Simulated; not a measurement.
# Cr, r2SCAN: a self-consistent calculation at fixed positions

Program: an electronic-structure code (development build), plane waves with its own PAW datasets. The system is an isolated atom, molecule or cluster in a periodic box.

## Input

Lengths are in Å, energies in eV and positions fractional. Keys for the starting density, mixing and convergence are left out.

```yaml
crystal:
  lattice:
    - [7.521594, 0.0, 0.0]
    - [0.0, 7.521594, 0.0]
    - [0.0, 0.0, 7.521594]
  atoms:
    - { symbol: Cr, position: [0.5, 0.5, 0.5], spin: 6.0 }
kpoints:
  mp_grid: { grid: [1, 1, 1], shift: [0.0, 0.0, 0.0] }
magnetization:
  spin_polarized: true
scf:
  occupations: { method: fermi_dirac }
hamiltonian:
  pseudopotentials: { kind: paw }
  xc: r2scan
basis:
  ecutwfc: 500
```

## Result

- Free energy: -3379.3105 eV per cell, -3379.3105 eV per atom (its zero depends on the PAW datasets)
- Energy extrapolated to zero smearing: -3379.3105 eV per cell
- Valence electrons: 14
- k-points at the start of the run: 1
- Spin: collinear
- Total spin moment of the cell: about 6.0 μB

Electrons near each atom are the smooth valence density's integral over a sphere (radii in Å: Cr 1.40). The spheres may overlap, only waves up to 11 Å⁻¹ are summed, and the values aren't ionic charges. The spin moments are the program's own, from other spheres that don't overlap.

| Atom | Electrons | Spin moment, μB |
|---|---|---|
| Cr 1 | 12.79 | 5.95 |

Long-wave Fourier components of the smooth valence density, as its integral over the cell times exp(-iG·r), in electrons:

| h k l | d, Å | Re | Im |
|---|---|---|---|
| 0 0 1 | 7.522 | -12.9 | 0.00 |
| 0 1 0 | 7.522 | -12.9 | 0.00 |
| 1 0 0 | 7.522 | -12.9 | 0.00 |
| 0 1 1 | 5.319 | 12.1 | 0.00 |
| 0 1 -1 | 5.319 | 12.1 | 0.00 |
| 1 0 1 | 5.319 | 12.1 | 0.00 |
| 1 0 -1 | 5.319 | 12.1 | 0.00 |
| 1 1 0 | 5.319 | 12.1 | 0.00 |
| 1 -1 0 | 5.319 | 12.1 | 0.00 |
| 1 1 1 | 4.343 | -11.3 | 0.00 |
| 1 1 -1 | 4.343 | -11.3 | 0.00 |
| 1 -1 1 | 4.343 | -11.3 | 0.00 |
| 1 -1 -1 | 4.343 | -11.3 | 0.00 |
| 0 0 2 | 3.761 | 10.7 | 0.00 |

This state isn't known to be the ground state.
